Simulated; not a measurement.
# Pt5Sr, r2SCAN: a self-consistent calculation at fixed positions

Program: an electronic-structure code (development build), plane waves with its own PAW datasets. The cell is a slab in vacuum. It was generated, and needn't be a real material.

## Input

Lengths are in Å, energies in eV and positions fractional. Keys for the starting density, mixing and convergence are left out.

```yaml
crystal:
  lattice:
    - [4.374295, 0.0, 0.0]
    - [0.022351, 5.230409, 0.0]
    - [0.0, 0.0, 20.07215534]
  atoms:
    - { symbol: Pt, position: [0.483944, 0.899283, 0.57652779] }
    - { symbol: Pt, position: [0.489099, 0.167133, 0.46329464] }
    - { symbol: Pt, position: [0.500452, 0.654989, 0.46143059] }
    - { symbol: Pt, position: [0.977478, 0.921562, 0.49944562] }
    - { symbol: Pt, position: [0.994804, 0.407321, 0.42347221] }
    - { symbol: Sr, position: [0.978993, 0.397898, 0.57276547] }
kpoints:
  mp_grid: { grid: [4, 4, 1], shift: [0.0, 0.0, 0.0] }
magnetization:
  spin_polarized: false
scf:
  occupations: { method: fermi_dirac }
  lower_state_search: "off"
hamiltonian:
  pseudopotentials: { kind: paw }
  xc: r2scan
efield:
  axis: 3
  dipole_correction: true
basis:
  ecutwfc: 500
```

## Result

- Free energy: -66237.6596 eV per cell, -11039.6099 eV per atom (its zero depends on the PAW datasets)
- Energy extrapolated to zero smearing: -66237.5485 eV per cell
- Valence electrons: 100
- k-points at the start of the run: 10
- Spin: not polarised

Electrons near each atom are the smooth valence density's integral over a sphere (radii in Å: Pt 1.40, Sr 1.40). The spheres may overlap, only waves up to 11 Å⁻¹ are summed, and the values aren't ionic charges.

| Atom | Electrons |
|---|---|
| Pt 1 | 16.98 |
| Pt 2 | 17.15 |
| Pt 3 | 17.11 |
| Pt 4 | 17.11 |
| Pt 5 | 16.93 |
| Sr 6 | 8.07 |

Long-wave Fourier components of the smooth valence density, as its integral over the cell times exp(-iG·r), in electrons:

| h k l | d, Å | Re | Im |
|---|---|---|---|
| 0 0 1 | 20.072 | -92.6 | -4.15 |
| 0 0 2 | 10.036 | 72.9 | 8.53 |
| 0 0 3 | 6.691 | -46.5 | -13.0 |
| 0 1 0 | 5.230 | 6.18 | 2.89 |
| 0 1 1 | 5.061 | -12.8 | 5.97 |
| 0 1 -1 | 5.061 | -0.73 | -12.3 |
| 0 0 4 | 5.018 | 20.3 | 17.1 |
| 0 1 2 | 4.638 | 18.6 | -11.7 |
| 0 1 -2 | 4.638 | -2.03 | 19.6 |
| 1 0 0 | 4.374 | -7.68 | 0.96 |
| 1 0 1 | 4.274 | 7.73 | -4.61 |
| 1 0 -1 | 4.274 | 7.16 | 2.62 |
| 0 1 3 | 4.121 | -22.0 | 13.0 |
| 0 1 -3 | 4.121 | 1.56 | -22.9 |

This state isn't known to be the ground state.
